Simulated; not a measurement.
# Ga2As2, PBE: a self-consistent calculation at fixed positions

Program: an electronic-structure code (development build), plane waves with its own PAW datasets. The cell is strained, with displaced atoms. It was generated, and needn't be a real material.

## Input

Lengths are in Å, energies in eV and positions fractional. Keys for the starting density, mixing and convergence are left out.

```yaml
crystal:
  lattice:
    - [-2.857866, 5.703844, 2.891304]
    - [2.830532, 0.000577, 2.862817]
    - [2.817197, 2.824631, 0.013912]
  atoms:
    - { symbol: Ga, position: [0.996164, 0.01478, 0.957507] }
    - { symbol: Ga, position: [0.507592, 0.504179, 0.015138] }
    - { symbol: As, position: [0.092301, 0.360821, 0.250777] }
    - { symbol: As, position: [0.636791, 0.868077, 0.218223] }
kpoints:
  mp_grid: { grid: [3, 5, 6], shift: [0.5, 0.5, 0.5] }
magnetization:
  spin_polarized: false
scf:
  occupations: { method: fermi_dirac }
  lower_state_search: "off"
hamiltonian:
  pseudopotentials: { kind: paw }
  xc: pbe
basis:
  ecutwfc: 420
```

## Result

- Free energy: -17279.1679 eV per cell, -4319.7920 eV per atom (its zero depends on the PAW datasets)
- Energy extrapolated to zero smearing: -17279.1676 eV per cell
- Valence electrons: 56
- k-points at the start of the run: 45
- Spin: not polarised

Electrons near each atom are the smooth valence density's integral over a sphere (radii in Å: Ga 1.40, As 1.40). The spheres may overlap, only waves up to 11 Å⁻¹ are summed, and the values aren't ionic charges.

| Atom | Electrons |
|---|---|
| Ga 1 | 12.31 |
| Ga 2 | 12.05 |
| As 3 | 14.23 |
| As 4 | 14.26 |

Long-wave Fourier components of the smooth valence density, as its integral over the cell times exp(-iG·r), in electrons:

| h k l | d, Å | Re | Im |
|---|---|---|---|
| 1 0 0 | 6.610 | 2.50 | 3.71 |
| 0 1 0 | 3.440 | 0.36 | -0.96 |
| 0 1 1 | 3.412 | 0.96 | 4.22 |
| 1 0 1 | 3.407 | 0.35 | 3.64 |
| 2 0 0 | 3.305 | 21.7 | -20.9 |
| 1 1 1 | 3.284 | 13.8 | 21.1 |
| 1 -1 0 | 3.283 | 18.9 | 22.1 |
| 0 0 1 | 3.263 | 20.6 | -19.5 |
| 1 1 0 | 2.863 | -1.48 | -3.79 |
| 2 0 1 | 2.838 | -1.62 | -3.26 |
| 1 -1 -1 | 2.831 | -1.37 | 1.18 |
| 2 1 1 | 2.623 | -3.19 | 5.38 |
| 2 -1 0 | 2.610 | -3.52 | 4.83 |
| 1 0 -1 | 2.604 | -3.19 | 0.79 |

This state isn't known to be the ground state.
